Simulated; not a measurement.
# Al2P2, a composed functional: a self-consistent calculation at fixed positions

Program: an electronic-structure code (development build), plane waves with its own PAW datasets. The cell is disordered. It was generated, and needn't be a real material.

## Input

Lengths are in Å, energies in eV and positions fractional. Keys for the starting density, mixing and convergence are left out.

```yaml
crystal:
  lattice:
    - [3.296438, 0.237414, 0.388632]
    - [0.48351, 4.739911, 0.306268]
    - [0.88055, -0.024546, 4.35366]
  atoms:
    - { symbol: Al, position: [0.986187, 0.927589, 0.136401] }
    - { symbol: Al, position: [0.305791, 0.376982, 0.225853] }
    - { symbol: P, position: [0.408853, 0.73153, 0.589244] }
    - { symbol: P, position: [0.716659, 0.167003, 0.677866] }
kpoints:
  mp_grid: { grid: [6, 4, 4], shift: [0.0, 0.0, 0.0] }
magnetization:
  spin_polarized: false
scf:
  occupations: { method: tetrahedron }
  lower_state_search: "off"
hamiltonian:
  pseudopotentials: { kind: paw }
  xc:
    exchange: { pbe: { weight: 1.0, kappa: 1.116, mu: 0.1088 } }
    correlation: lyp
basis:
  ecutwfc: 420
```

## Result

- Free energy: -2513.2272 eV per cell, -628.3068 eV per atom (its zero depends on the PAW datasets)
- Valence electrons: 16
- k-points at the start of the run: 52
- Spin: not polarised

Electrons near each atom are the smooth valence density's integral over a sphere (radii in Å: Al 1.40, P 1.39). The spheres may overlap, only waves up to 11 Å⁻¹ are summed, and the values aren't ionic charges.

| Atom | Electrons |
|---|---|
| Al 1 | 2.24 |
| Al 2 | 2.14 |
| P 3 | 4.45 |
| P 4 | 4.53 |

Long-wave Fourier components of the smooth valence density, as its integral over the cell times exp(-iG·r), in electrons:

| h k l | d, Å | Re | Im |
|---|---|---|---|
| 0 1 0 | 4.696 | 1.54 | 0.01 |
| 0 0 1 | 4.221 | -2.78 | 1.99 |
| 0 1 1 | 3.177 | 0.37 | -0.06 |
| 1 0 0 | 3.121 | -1.57 | 0.32 |
| 0 1 -1 | 3.103 | -0.24 | -1.52 |
| 1 0 1 | 2.976 | 0.24 | -1.29 |
| 1 1 0 | 2.820 | 2.26 | 0.36 |
| 1 1 1 | 2.736 | -0.94 | 1.99 |
| 1 -1 0 | 2.424 | -1.19 | 1.18 |
| 0 2 0 | 2.348 | -1.27 | -0.94 |
| 1 -1 1 | 2.338 | 0.05 | -1.68 |
| 1 0 -1 | 2.210 | 0.81 | 0.36 |
| 0 0 2 | 2.111 | -0.01 | -0.56 |
| 1 1 -1 | 2.084 | -0.20 | -0.33 |

This state isn't known to be the ground state.
